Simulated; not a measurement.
# Sn3NiSr, r2SCAN: a self-consistent calculation at fixed positions

Program: an electronic-structure code (development build), plane waves with its own PAW datasets. The cell is strained, with displaced atoms. It was generated, and needn't be a real material.

## Input

Lengths are in Å, energies in eV and positions fractional. Keys for the starting density, mixing and convergence are left out.

```yaml
crystal:
  lattice:
    - [0.030911, 4.772702, -0.03316]
    - [4.761931, 0.030911, -0.105253]
    - [2.517218, 2.439864, -5.478703]
  atoms:
    - { symbol: Sn, position: [0.734465, 0.24659, 0.497367] }
    - { symbol: Sn, position: [0.265175, 0.731414, 0.503748] }
    - { symbol: Sn, position: [0.399679, 0.392148, 0.161344] }
    - { symbol: Ni, position: [0.657332, 0.637507, 0.692515] }
    - { symbol: Sr, position: [0.011306, 0.017029, 0.977303] }
kpoints:
  mp_grid: { grid: [4, 4, 4], shift: [0.5, 0.5, 0.0] }
magnetization:
  spin_polarized: false
scf:
  occupations: { method: methfessel_paxton, width: 0.1253 }
  lower_state_search: "off"
hamiltonian:
  pseudopotentials: { kind: paw }
  xc: r2scan
basis:
  ecutwfc: 500
```

## Result

- Free energy: -27518.2853 eV per cell, -5503.6571 eV per atom (its zero depends on the PAW datasets)
- Energy extrapolated to zero smearing: -27518.2856 eV per cell
- Valence electrons: 70
- k-points at the start of the run: 32
- Spin: not polarised

Electrons near each atom are the smooth valence density's integral over a sphere (radii in Å: Sn 1.40, Ni 1.38, Sr 1.40). The spheres may overlap, only waves up to 11 Å⁻¹ are summed, and the values aren't ionic charges.

| Atom | Electrons |
|---|---|
| Sn 1 | 12.33 |
| Sn 2 | 12.33 |
| Sn 3 | 12.37 |
| Ni 4 | 17.71 |
| Sr 5 | 8.02 |

Long-wave Fourier components of the smooth valence density, as the integral over the cell of the density times exp(-iG·r), in electrons:

| h k l | d, Å | Re | Im |
|---|---|---|---|
| 0 0 1 | 5.405 | -15.4 | 6.74 |
| 0 1 1 | 4.428 | -10.5 | -10.1 |
| 1 0 1 | 4.388 | -10.1 | -8.37 |
| 1 0 0 | 4.344 | -12.7 | 6.48 |
| 0 1 0 | 4.285 | -12.9 | 4.61 |
| 1 1 1 | 3.391 | 10.3 | 2.37 |
| 1 -1 0 | 3.349 | 10.6 | -0.81 |
| 0 1 2 | 2.936 | 15.9 | 6.73 |
| 1 1 2 | 2.927 | 20.5 | 8.41 |
| 1 0 2 | 2.895 | 13.7 | 5.25 |
| 1 -1 -1 | 2.875 | 18.1 | -6.81 |
| 1 0 -1 | 2.857 | 19.0 | -5.80 |
| 1 1 0 | 2.821 | 17.8 | -4.90 |
| 1 -1 1 | 2.819 | 19.9 | 5.76 |

This state isn't known to be the ground state. Spin polarisation was switched off, and a magnetic state may lie much lower.
